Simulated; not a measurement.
# Sc4Ga4Cr2, r2SCAN +U: a self-consistent calculation at fixed positions

Program: an electronic-structure code (development build), plane waves with its own PAW datasets. The cell is a known structure type with other elements put in, at an estimated volume. It was generated, and needn't be a real material.

## Input

Lengths are in Å, energies in eV and positions fractional. Keys for the starting density, mixing and convergence are left out.

```yaml
crystal:
  lattice:
    - [7.041544, 0.0, 0.0]
    - [0.0, 7.041544, 0.0]
    - [0.0, 0.0, 3.853041]
  atoms:
    - { symbol: Sc, position: [0.17314, 0.67314, 0.5] }
    - { symbol: Sc, position: [0.32686, 0.17314, 0.5] }
    - { symbol: Sc, position: [0.82686, 0.32686, 0.5] }
    - { symbol: Sc, position: [0.67314, 0.82686, 0.5] }
    - { symbol: Ga, position: [0.37478, 0.87478, 0.0] }
    - { symbol: Ga, position: [0.12522, 0.37478, 0.0] }
    - { symbol: Ga, position: [0.62522, 0.12522, 0.0] }
    - { symbol: Ga, position: [0.87478, 0.62522, 0.0] }
    - { symbol: Cr, position: [0.0, 0.0, 0.0] }
    - { symbol: Cr, position: [0.5, 0.5, 0.0] }
kpoints:
  mp_grid: { grid: [3, 3, 5], shift: [0.0, 0.0, 0.0] }
magnetization:
  spin_polarized: false
scf:
  occupations: { method: fermi_dirac, width: 0.1357 }
  lower_state_search: "off"
hamiltonian:
  pseudopotentials: { kind: paw }
  xc: r2scan
  hubbard:
    projectors: all-electron-ortho-atomic
    sites: [{ species: Cr, l: d, u_eff: 5.8 }]
basis:
  ecutwfc: 500
```

## Result

- Free energy: -30480.9392 eV per cell, -3048.0939 eV per atom (its zero depends on the PAW datasets)
- Energy extrapolated to zero smearing: -30480.6669 eV per cell
- Valence electrons: 124
- k-points at the start of the run: 9
- Spin: not polarised

Electrons near each atom are the smooth valence density's integral over a sphere (radii in Å: Sc 1.40, Ga 1.40, Cr 1.40). The spheres may overlap, only waves up to 11 Å⁻¹ are summed, and the values aren't ionic charges.

| Atom | Electrons |
|---|---|
| Sc 1 | 9.42 |
| Sc 2 | 9.42 |
| Sc 3 | 9.42 |
| Sc 4 | 9.42 |
| Ga 5 | 12.25 |
| Ga 6 | 12.25 |
| Ga 7 | 12.25 |
| Ga 8 | 12.25 |
| Cr 9 | 13.04 |
| Cr 10 | 13.04 |

Eigenvalues of the Hubbard occupation matrices (for one spin):

- Cr 9 3d: 0.02 0.06 0.76 0.87 0.87
- Cr 10 3d: 0.02 0.06 0.76 0.87 0.87

Long-wave Fourier components of the smooth valence density, as its integral over the cell times exp(-iG·r), in electrons:

| h k l | d, Å | Re | Im |
|---|---|---|---|
| 1 1 0 | 4.979 | -5.97 | 0.00 |
| 1 -1 0 | 4.979 | -5.97 | 0.00 |
| 0 0 1 | 3.853 | 32.7 | 0.00 |
| 0 2 0 | 3.521 | 4.32 | 0.00 |
| 2 0 0 | 3.521 | 4.32 | 0.00 |
| 1 2 0 | 3.149 | 7.50 | 0.00 |
| 1 -2 0 | 3.149 | -7.50 | 0.00 |
| 2 1 0 | 3.149 | -7.50 | 0.00 |
| 2 -1 0 | 3.149 | 7.50 | 0.00 |
| 1 1 1 | 3.047 | 6.38 | 0.00 |
| 1 1 -1 | 3.047 | 6.38 | 0.00 |
| 1 -1 1 | 3.047 | 6.38 | 0.00 |
| 1 -1 -1 | 3.047 | 6.38 | 0.00 |
| 0 2 1 | 2.599 | 29.4 | 0.00 |

A later search on this cell and these settings reached a state 113 meV per atom lower, so the state above isn't the ground state.
